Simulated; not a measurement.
# Lu2Pt2Si4, a composed functional: a self-consistent calculation at fixed positions

Program: an electronic-structure code (development build), plane waves with its own PAW datasets. The cell is a known structure type with other elements put in, then strained and with its atoms displaced. It was generated, and needn't be a real material.

## Input

Lengths are in Å, energies in eV and positions fractional. Keys for the starting density, mixing and convergence are left out.

```yaml
crystal:
  lattice:
    - [4.063901, -0.057818, 0.041073]
    - [2.144661, -7.992778, 0.110362]
    - [-0.040594, 0.045541, -4.049658]
  atoms:
    - { symbol: Lu, position: [0.112963, 0.789061, 0.752314] }
    - { symbol: Lu, position: [0.889138, 0.219505, 0.253974] }
    - { symbol: Pt, position: [0.263538, 0.374625, 0.723223] }
    - { symbol: Pt, position: [0.669405, 0.625569, 0.228673] }
    - { symbol: Si, position: [0.724243, 0.512965, 0.758533] }
    - { symbol: Si, position: [0.302575, 0.482657, 0.274006] }
    - { symbol: Si, position: [0.466846, 0.105558, 0.730432] }
    - { symbol: Si, position: [0.561039, 0.924901, 0.245394] }
kpoints:
  mp_grid: { grid: [5, 3, 5], shift: [0.0, 0.5, 0.5] }
magnetization:
  spin_polarized: false
scf:
  occupations: { method: gaussian, width: 0.0368 }
  lower_state_search: "off"
hamiltonian:
  pseudopotentials: { kind: paw }
  xc: { exchange: rpbe, correlation: lda }
basis:
  ecutwfc: 420
```

## Result

- Free energy: -57524.5048 eV per cell, -7190.5631 eV per atom (its zero depends on the PAW datasets)
- Energy extrapolated to zero smearing: -57524.5035 eV per cell
- Valence electrons: 102
- k-points at the start of the run: 38
- Spin: not polarised

Electrons near each atom are the smooth valence density's integral over a sphere (radii in Å: Lu 1.40, Pt 1.40, Si 1.40). The spheres may overlap, only waves up to 11 Å⁻¹ are summed, and the values aren't ionic charges.

| Atom | Electrons |
|---|---|
| Lu 1 | 22.89 |
| Lu 2 | 22.99 |
| Pt 3 | 18.03 |
| Pt 4 | 17.88 |
| Si 5 | 4.87 |
| Si 6 | 4.87 |
| Si 7 | 3.92 |
| Si 8 | 3.60 |

Long-wave Fourier components of the smooth valence density, as its integral over the cell times exp(-iG·r), in electrons:

| h k l | d, Å | Re | Im |
|---|---|---|---|
| 0 1 0 | 7.960 | -14.3 | -0.90 |
| 0 0 1 | 4.048 | -1.07 | -0.10 |
| 0 2 0 | 3.980 | -30.3 | 1.69 |
| 1 1 0 | 3.963 | 15.9 | -3.07 |
| 1 0 0 | 3.910 | 17.7 | -1.38 |
| 0 1 -1 | 3.641 | 18.1 | 2.86 |
| 0 1 1 | 3.577 | -17.4 | 4.46 |
| 1 2 0 | 3.270 | 5.04 | 6.17 |
| 1 -1 0 | 3.183 | 2.47 | 3.88 |
| 0 2 -1 | 2.870 | 32.7 | -3.25 |
| 1 1 -1 | 2.867 | 37.2 | 0.62 |
| 1 0 -1 | 2.832 | -39.7 | -1.31 |
| 0 2 1 | 2.807 | -32.0 | -2.32 |
| 1 1 1 | 2.797 | -35.2 | -5.61 |

This state isn't known to be the ground state.
